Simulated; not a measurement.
# S2Ag2Cu2, PBEsol +U with spin-orbit coupling: a self-consistent calculation at fixed positions

Program: an electronic-structure code (development build), plane waves with its own PAW datasets. The cell is strained, with displaced atoms. It was generated, and needn't be a real material.

## Input

Lengths are in Å, energies in eV and positions fractional. Keys for the starting density, mixing and convergence are left out.

```yaml
crystal:
  lattice:
    - [1.990064, 3.190938, 0.003194]
    - [2.017153, -3.207452, 0.002463]
    - [-0.011133, -0.000877, -7.785745]
  atoms:
    - { symbol: S, position: [0.793032, 0.261196, 0.747469] }
    - { symbol: S, position: [0.246168, 0.787491, 0.257574] }
    - { symbol: Ag, position: [0.945337, 0.962076, 0.975689] }
    - { symbol: Ag, position: [0.000375, 0.98199, 0.493474] }
    - { symbol: Cu, position: [0.45068, 0.552757, 0.76888], spin: 1, spin_axis: [-0.00143, -0.00011, -1.0] }
    - { symbol: Cu, position: [0.463165, 0.394972, 0.254626], spin: 1, spin_axis: [-0.00143, -0.00011, -1.0] }
kpoints:
  mp_grid: { grid: [5, 5, 3], shift: [0.0, 0.5, 0.0] }
magnetization:
  noncollinear: true
  spin_orbit: true
scf:
  occupations: { method: methfessel_paxton, width: 0.0115 }
hamiltonian:
  pseudopotentials: { kind: paw_fr }
  xc: pbesol
  hubbard:
    projectors: all-electron-ortho-atomic
    sites: [{ species: Cu, l: d, u_eff: 3.15 }]
basis:
  ecutwfc: 420
```

## Result

- Free energy: -29995.9569 eV per cell, -4999.3261 eV per atom (its zero depends on the PAW datasets)
- Energy extrapolated to zero smearing: -29995.9569 eV per cell
- Valence electrons: 88
- k-points at the start of the run: 75
- Spin: spinor wavefunctions, with every site's spin moment under 0.01 μB

Electrons near each atom are the smooth valence density's integral over a sphere (radii in Å: S 1.32, Ag 1.40, Cu 1.40). The spheres may overlap, only waves up to 11 Å⁻¹ are summed, and the values aren't ionic charges.

| Atom | Electrons |
|---|---|
| S 1 | 5.72 |
| S 2 | 5.82 |
| Ag 3 | 18.14 |
| Ag 4 | 18.13 |
| Cu 5 | 19.10 |
| Cu 6 | 19.18 |

Eigenvalues of the Hubbard occupation matrices (spin and orbital together):

- Cu 5 3d: 0.97 0.97 0.98 0.98 0.99 0.99 0.99 0.99 0.99 0.99
- Cu 6 3d: 0.95 0.95 0.98 0.98 0.98 0.98 0.99 0.99 0.99 0.99

Long-wave Fourier components of the smooth valence density, as the integral over the cell of the density times exp(-iG·r), in electrons:

| h k l | d, Å | Re | Im |
|---|---|---|---|
| 0 0 1 | 7.786 | 1.09 | 1.84 |
| 0 0 2 | 3.893 | -10.3 | 10.6 |
| 0 1 0 | 3.409 | 0.81 | 0.27 |
| 1 0 0 | 3.383 | -2.08 | -3.75 |
| 1 -1 0 | 3.199 | 46.2 | 2.45 |
| 0 1 -1 | 3.125 | 7.05 | 4.00 |
| 0 1 1 | 3.120 | -10.6 | 0.63 |
| 1 0 -1 | 3.106 | 2.83 | 1.63 |
| 1 0 1 | 3.100 | -7.13 | 6.37 |
| 1 -1 -1 | 2.959 | 17.0 | 4.25 |
| 1 -1 1 | 2.959 | -14.9 | 3.71 |
| 0 0 3 | 2.595 | -4.28 | 4.38 |
| 0 1 -2 | 2.567 | 45.7 | 7.18 |
| 0 1 2 | 2.562 | 42.2 | 8.37 |

This state isn't known to be the ground state.
